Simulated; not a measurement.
# Pb2Dy2Au2, PBE: a self-consistent calculation at fixed positions

Program: an electronic-structure code (development build), plane waves with its own PAW datasets. The cell is a slab in vacuum. It was generated, and needn't be a real material.

## Input

Lengths are in Å, energies in eV and positions fractional. Keys for the starting density, mixing and convergence are left out.

```yaml
crystal:
  lattice:
    - [4.707719, 0.0, 0.0]
    - [2.3532, 4.113221, 0.0]
    - [0.0, 0.0, 16.079777]
  atoms:
    - { symbol: Pb, position: [0.158108, 0.062591, 0.046354] }
    - { symbol: Pb, position: [0.461794, 0.444738, 0.304838] }
    - { symbol: Dy, position: [0.80299, 0.742822, 0.172619] }
    - { symbol: Dy, position: [0.087541, 0.128408, 0.423294] }
    - { symbol: Au, position: [0.417097, 0.428005, 0.113428] }
    - { symbol: Au, position: [0.728315, 0.739575, 0.369753] }
kpoints:
  mp_grid: { grid: [5, 5, 1], shift: [0.0, 0.0, 0.0] }
magnetization:
  spin_polarized: false
scf:
  occupations: { method: fermi_dirac }
  lower_state_search: "off"
hamiltonian:
  pseudopotentials: { kind: paw }
  xc: pbe
basis:
  ecutwfc: 420
```

## Result

- Free energy: -71315.8920 eV per cell, -11885.9820 eV per atom (its zero depends on the PAW datasets)
- Energy extrapolated to zero smearing: -71315.0572 eV per cell
- Valence electrons: 106
- k-points at the start of the run: 13
- Spin: not polarised

Electrons near each atom are the smooth valence density's integral over a sphere (radii in Å: Pb 1.40, Dy 1.40, Au 1.40). The spheres may overlap, only waves up to 11 Å⁻¹ are summed, and the values aren't ionic charges.

| Atom | Electrons |
|---|---|
| Pb 1 | 12.03 |
| Pb 2 | 12.20 |
| Dy 3 | 17.93 |
| Dy 4 | 17.96 |
| Au 5 | 17.96 |
| Au 6 | 18.07 |

Long-wave Fourier components of the smooth valence density, as the integral over the cell of the density times exp(-iG·r), in electrons:

| h k l | d, Å | Re | Im |
|---|---|---|---|
| 0 0 1 | 16.080 | 1.69 | -69.0 |
| 0 0 2 | 8.040 | 2.27 | 1.30 |
| 0 0 3 | 5.360 | 1.96 | -41.7 |
| 0 1 0 | 4.113 | -4.54 | 5.40 |
| 1 0 0 | 4.086 | -0.97 | 3.17 |
| 1 1 0 | 4.086 | -7.53 | -5.43 |
| 0 0 4 | 4.020 | -33.3 | 4.07 |
| 0 1 1 | 3.985 | 3.31 | 10.4 |
| 0 1 -1 | 3.985 | -17.5 | -11.3 |
| 1 0 1 | 3.960 | 1.18 | -1.98 |
| 1 0 -1 | 3.960 | -18.9 | -15.0 |
| 1 1 1 | 3.960 | 10.0 | 23.2 |
| 1 1 -1 | 3.960 | 0.32 | 6.84 |
| 0 1 2 | 3.662 | 18.6 | -6.11 |

This state isn't known to be the ground state. Spin polarisation was switched off, and a magnetic state may lie much lower.
